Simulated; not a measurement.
# Se4VGe, a composed functional: a self-consistent calculation at fixed positions

Program: an electronic-structure code (development build), plane waves with its own PAW datasets. The cell is a crystal's, with a point defect. It was generated, and needn't be a real material.

## Input

Lengths are in Å, energies in eV and positions fractional. Keys for the starting density, mixing and convergence are left out.

```yaml
crystal:
  lattice:
    - [-0.040462, 5.644037, 0.022745]
    - [5.586361, -0.040462, 0.022119]
    - [2.751984, 2.780229, -5.267716]
  atoms:
    - { symbol: Se, position: [0.397689, 0.359822, 0.76951] }
    - { symbol: Se, position: [0.658231, 0.157937, 0.229657] }
    - { symbol: Se, position: [0.861908, 0.875203, 0.748893] }
    - { symbol: Se, position: [0.112294, 0.640571, 0.235791] }
    - { symbol: V, position: [0.237291, 0.753156, 0.505015], spin: 2.0 }
    - { symbol: Ge, position: [0.012228, 0.011316, 0.991683] }
kpoints:
  mp_grid: { grid: [2, 2, 2], shift: [0, 0, 0] }
magnetization:
  spin_polarized: true
scf:
  occupations: { method: fermi_dirac }
hamiltonian:
  pseudopotentials: { kind: paw }
  xc: { preset: r2scan0, exx: 0.12 }
basis:
  ecutwfc: 500
```

## Result

The hybrid ran on the mesh above. Its free energy and density were then corrected to a 4×4×4 mesh, by adding the change that an r2SCAN run showed between the two meshes.

- Free energy: -29131.6223 eV per cell, -4855.2704 eV per atom (its zero depends on the PAW datasets)
- Valence electrons: 91
- k-points at the start of the run: 8
- Spin: collinear
- Total spin moment of the cell: about 0.9 μB

Electrons near each atom are the smooth valence density's integral over a sphere (radii in Å: Se 1.40, V 1.40, Ge 1.40). The spheres may overlap, only waves up to 11 Å⁻¹ are summed, and the values aren't ionic charges. The spin moments are the program's own, from other spheres that don't overlap.

| Atom | Electrons | Spin moment, μB |
|---|---|---|
| Se 1 | 14.96 | -0.17 |
| Se 2 | 14.93 | -0.21 |
| Se 3 | 15.01 | -0.17 |
| Se 4 | 15.07 | -0.14 |
| V 5 | 11.90 | 1.77 |
| Ge 6 | 13.12 | 0.03 |

Long-wave Fourier components of the smooth valence density, as its integral over the cell times exp(-iG·r), in electrons:

| h k l | d, Å | Re | Im |
|---|---|---|---|
| 0 0 1 | 5.290 | 5.77 | 1.01 |
| 1 0 0 | 4.996 | 13.5 | -6.67 |
| 1 0 1 | 4.963 | 10.1 | 4.88 |
| 0 1 0 | 4.956 | 11.7 | 7.97 |
| 0 1 1 | 4.923 | 10.2 | -10.4 |
| 1 -1 0 | 3.999 | 1.03 | -5.19 |
| 1 1 1 | 3.942 | 0.76 | -2.99 |
| 1 -1 -1 | 3.190 | 17.5 | -44.4 |
| 1 -1 1 | 3.190 | 17.0 | 45.1 |
| 1 1 0 | 3.178 | 22.7 | 43.2 |
| 1 1 2 | 3.144 | 16.2 | -44.6 |
| 1 0 -1 | 3.002 | 7.11 | 10.6 |
| 0 1 -1 | 2.993 | 8.68 | -12.7 |
| 1 0 2 | 2.980 | 11.3 | -13.9 |

This state isn't known to be the ground state.
